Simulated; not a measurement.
# Cr4O10Ge2, r2SCAN: a self-consistent calculation at fixed positions

Program: an electronic-structure code (development build), plane waves with its own PAW datasets. The cell is a known structure type with other elements put in, at an estimated volume. It was generated, and needn't be a real material.

## Input

Lengths are in Å, energies in eV and positions fractional. Keys for the starting density, mixing and convergence are left out.

```yaml
crystal:
  lattice:
    - [0.0, 4.838584, 0.0]
    - [6.900246, -2.419292, 0.0]
    - [0.0, 0.0, -4.735523]
  atoms:
    - { symbol: Cr, position: [0.38585, 0.33554, 0.75] }
    - { symbol: Cr, position: [0.61415, 0.66446, 0.25] }
    - { symbol: Cr, position: [0.05031, 0.66446, 0.75] }
    - { symbol: Cr, position: [0.94969, 0.33554, 0.25] }
    - { symbol: O, position: [0.579, 0.0, 0.471] }
    - { symbol: O, position: [0.421, 0.0, 0.971] }
    - { symbol: O, position: [0.2638, 0.1916, 0.334] }
    - { symbol: O, position: [0.7362, 0.8084, 0.834] }
    - { symbol: O, position: [0.0722, 0.8084, 0.334] }
    - { symbol: O, position: [0.9278, 0.1916, 0.834] }
    - { symbol: Ge, position: [0.6862, 0.0, 0.7874] }
    - { symbol: Ge, position: [0.3138, 0.0, 0.2874] }
    - { symbol: O, position: [0.735, 0.506, 0.525] }
    - { symbol: O, position: [0.265, 0.494, 0.025] }
    - { symbol: O, position: [0.229, 0.494, 0.525] }
    - { symbol: O, position: [0.771, 0.506, 0.025] }
kpoints:
  mp_grid: { grid: [4, 3, 4], shift: [0.0, 0.0, 0.5] }
magnetization:
  spin_polarized: false
scf:
  occupations: { method: methfessel_paxton, width: 0.0293 }
  lower_state_search: "off"
hamiltonian:
  pseudopotentials: { kind: paw }
  xc: r2scan
basis:
  ecutwfc: 500
```

## Result

- Free energy: -27807.1991 eV per cell, -1737.9499 eV per atom (its zero depends on the PAW datasets)
- Energy extrapolated to zero smearing: -27807.1987 eV per cell
- Valence electrons: 144
- k-points at the start of the run: 14
- Spin: not polarised

Electrons near each atom are the smooth valence density's integral over a sphere (radii in Å: Cr 1.40, O 0.95, Ge 1.40). The spheres may overlap, only waves up to 11 Å⁻¹ are summed, and the values aren't ionic charges.

| Atom | Electrons |
|---|---|
| Cr 1 | 13.60 |
| Cr 2 | 13.60 |
| Cr 3 | 13.60 |
| Cr 4 | 13.60 |
| O 5 | 6.27 |
| O 6 | 6.27 |
| O 7 | 6.04 |
| O 8 | 6.04 |
| O 9 | 6.04 |
| O 10 | 6.04 |
| Ge 11 | 18.66 |
| Ge 12 | 18.66 |
| O 13 | 5.73 |
| O 14 | 5.73 |
| O 15 | 5.73 |
| O 16 | 5.73 |

Long-wave Fourier components of the smooth valence density, as its integral over the cell times exp(-iG·r), in electrons:

| h k l | d, Å | Re | Im |
|---|---|---|---|
| 0 1 0 | 6.900 | -3.92 | 0.00 |
| 1 0 0 | 4.566 | -4.60 | 0.00 |
| 1 -1 0 | 4.566 | -4.60 | 0.00 |
| 0 2 0 | 3.450 | 16.0 | 0.00 |
| 1 1 0 | 3.334 | -27.4 | 0.00 |
| 1 -2 0 | 3.334 | -27.4 | 0.00 |
| 1 0 1 | 3.287 | -10.1 | 6.73 |
| 1 0 -1 | 3.287 | 10.1 | 6.73 |
| 1 -1 1 | 3.287 | -10.1 | 6.73 |
| 1 -1 -1 | 3.287 | 10.1 | 6.73 |
| 1 1 1 | 2.726 | -46.4 | -1.79 |
| 1 1 -1 | 2.726 | 46.4 | -1.79 |
| 1 -2 1 | 2.726 | -46.4 | -1.79 |
| 1 -2 -1 | 2.726 | 46.4 | -1.79 |

This state isn't known to be the ground state.
